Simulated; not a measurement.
# Pb2As2O8, r2SCAN with spin-orbit coupling: a self-consistent calculation at fixed positions

Program: an electronic-structure code (development build), plane waves with its own PAW datasets. The cell is a known structure type with other elements put in, at an estimated volume. It was generated, and needn't be a real material.

## Input

Lengths are in Å, energies in eV and positions fractional. Keys for the starting density, mixing and convergence are left out.

```yaml
crystal:
  lattice:
    - [0.0, 4.65748, 0.0]
    - [5.097235, 0.0, 0.0]
    - [-1.602858, 2.32874, -5.589871]
  atoms:
    - { symbol: Pb, position: [0.74139, 0.25, 0.0] }
    - { symbol: Pb, position: [0.25861, 0.75, 0.0] }
    - { symbol: As, position: [0.0, 0.5, 0.5] }
    - { symbol: As, position: [0.5, 0.0, 0.5] }
    - { symbol: O, position: [0.0144, 0.4392, 0.2068] }
    - { symbol: O, position: [0.2212, 0.0608, 0.7932] }
    - { symbol: O, position: [0.9856, 0.5608, 0.7932] }
    - { symbol: O, position: [0.7788, 0.9392, 0.2068] }
    - { symbol: O, position: [0.7476, 0.8255, 0.6056] }
    - { symbol: O, position: [0.3532, 0.6745, 0.3944] }
    - { symbol: O, position: [0.2524, 0.1745, 0.3944] }
    - { symbol: O, position: [0.6468, 0.3255, 0.6056] }
kpoints:
  mp_grid: { grid: [4, 4, 3], shift: [0.5, 0.0, 0.5] }
magnetization:
  noncollinear: true
  spin_orbit: true
scf:
  occupations: { method: fermi_dirac, width: 0.114 }
hamiltonian:
  pseudopotentials: { kind: paw_fr }
  xc: r2scan
basis:
  ecutwfc: 500
```

## Result

- Free energy: -38037.4771 eV per cell, -3169.7898 eV per atom (its zero depends on the PAW datasets)
- Energy extrapolated to zero smearing: -38037.3680 eV per cell
- Valence electrons: 106
- k-points at the start of the run: 24
- Spin: spinor wavefunctions, with every site's spin moment under 0.01 μB

Electrons near each atom are the smooth valence density's integral over a sphere (radii in Å: Pb 1.40, As 1.40, O 0.95). The spheres may overlap, only waves up to 11 Å⁻¹ are summed, and the values aren't ionic charges.

| Atom | Electrons |
|---|---|
| Pb 1 | 11.93 |
| Pb 2 | 11.93 |
| As 3 | 16.32 |
| As 4 | 16.32 |
| O 5 | 5.80 |
| O 6 | 5.80 |
| O 7 | 5.80 |
| O 8 | 5.80 |
| O 9 | 5.79 |
| O 10 | 5.79 |
| O 11 | 5.79 |
| O 12 | 5.79 |

Long-wave Fourier components of the smooth valence density, as its integral over the cell times exp(-iG·r), in electrons:

| h k l | d, Å | Re | Im |
|---|---|---|---|
| 0 0 1 | 5.590 | -14.8 | 0.00 |
| 1 0 0 | 4.299 | 4.69 | 0.00 |
| 1 0 1 | 4.299 | 4.69 | 0.00 |
| 1 1 0 | 3.416 | -14.6 | 0.00 |
| 1 -1 1 | 3.416 | 14.6 | 0.00 |
| 1 1 1 | 3.074 | 34.0 | 0.00 |
| 1 -1 0 | 3.074 | -34.0 | 0.00 |
| 1 0 2 | 2.910 | 8.31 | 0.00 |
| 1 0 -1 | 2.910 | 8.31 | 0.00 |
| 0 0 2 | 2.795 | 21.8 | 0.00 |
| 1 1 -1 | 2.778 | 26.4 | 0.00 |
| 1 -1 2 | 2.778 | -26.4 | 0.00 |
| 0 2 -1 | 2.513 | -21.9 | 0.00 |
| 0 2 0 | 2.450 | 7.28 | 0.00 |

This state isn't known to be the ground state.
